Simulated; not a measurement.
# PbCoO3, HSE06: a self-consistent calculation at fixed positions

Program: an electronic-structure code (development build), plane waves with its own PAW datasets. The cell is a known structure type with other elements put in, at an estimated volume. It was generated, and needn't be a real material.

## Input

Lengths are in Å, energies in eV and positions fractional. Keys for the starting density, mixing and convergence are left out.

```yaml
crystal:
  lattice:
    - [3.84327, 0.0, 0.0]
    - [0.0, 3.84327, 0.0]
    - [0.0, 0.0, 4.115604]
  atoms:
    - { symbol: Pb, position: [0.0, 0.0, 0.0] }
    - { symbol: Co, position: [0.5, 0.5, 0.54], spin: 3.0 }
    - { symbol: O, position: [0.5, 0.5, 0.118] }
    - { symbol: O, position: [0.5, 0.0, 0.621] }
    - { symbol: O, position: [0.0, 0.5, 0.621] }
kpoints:
  mp_grid: { grid: [5, 5, 5], shift: [0, 0, 0] }
magnetization:
  spin_polarized: true
scf:
  occupations: { method: fermi_dirac, width: 0.0807 }
hamiltonian:
  pseudopotentials: { kind: paw }
  xc: hse06
basis:
  ecutwfc: 420
```

## Result

- Free energy: -18732.1269 eV per cell, -3746.4254 eV per atom (its zero depends on the PAW datasets)
- Energy extrapolated to zero smearing: -18732.1112 eV per cell
- Valence electrons: 49
- k-points at the start of the run: 18
- Spin: collinear
- Total spin moment of the cell: about 3.5 μB

Electrons near each atom are the smooth valence density's integral over a sphere (radii in Å: Pb 1.40, Co 1.39, O 0.95). The spheres may overlap, only waves up to 11 Å⁻¹ are summed, and the values aren't ionic charges. The spin moments are the program's own, from other spheres that don't overlap.

| Atom | Electrons | Spin moment, μB |
|---|---|---|
| Pb 1 | 11.77 | 0.04 |
| Co 2 | 17.43 | 2.53 |
| O 3 | 5.65 | 0.47 |
| O 4 | 5.67 | 0.02 |
| O 5 | 5.67 | 0.02 |

Long-wave Fourier components of the smooth valence density, as the integral over the cell of the density times exp(-iG·r), in electrons:

| h k l | d, Å | Re | Im |
|---|---|---|---|
| 0 0 1 | 4.116 | -7.68 | 7.06 |
| 0 1 0 | 3.843 | -9.46 | 0.00 |
| 1 0 0 | 3.843 | -9.46 | 0.00 |
| 0 1 1 | 2.809 | 15.3 | -0.05 |
| 0 1 -1 | 2.809 | 15.3 | 0.05 |
| 1 0 1 | 2.809 | 15.3 | -0.05 |
| 1 0 -1 | 2.809 | 15.3 | 0.05 |
| 1 1 0 | 2.718 | 14.1 | 0.00 |
| 1 -1 0 | 2.718 | 14.1 | 0.00 |
| 1 1 1 | 2.268 | 2.90 | -4.73 |
| 1 1 -1 | 2.268 | 2.90 | 4.73 |
| 1 -1 1 | 2.268 | 2.90 | -4.73 |
| 1 -1 -1 | 2.268 | 2.90 | 4.73 |
| 0 0 2 | 2.058 | 13.7 | -14.0 |

This state isn't known to be the ground state. A hybrid can settle in a wrong state on a partly filled d or f shell, so these values are doubtful.
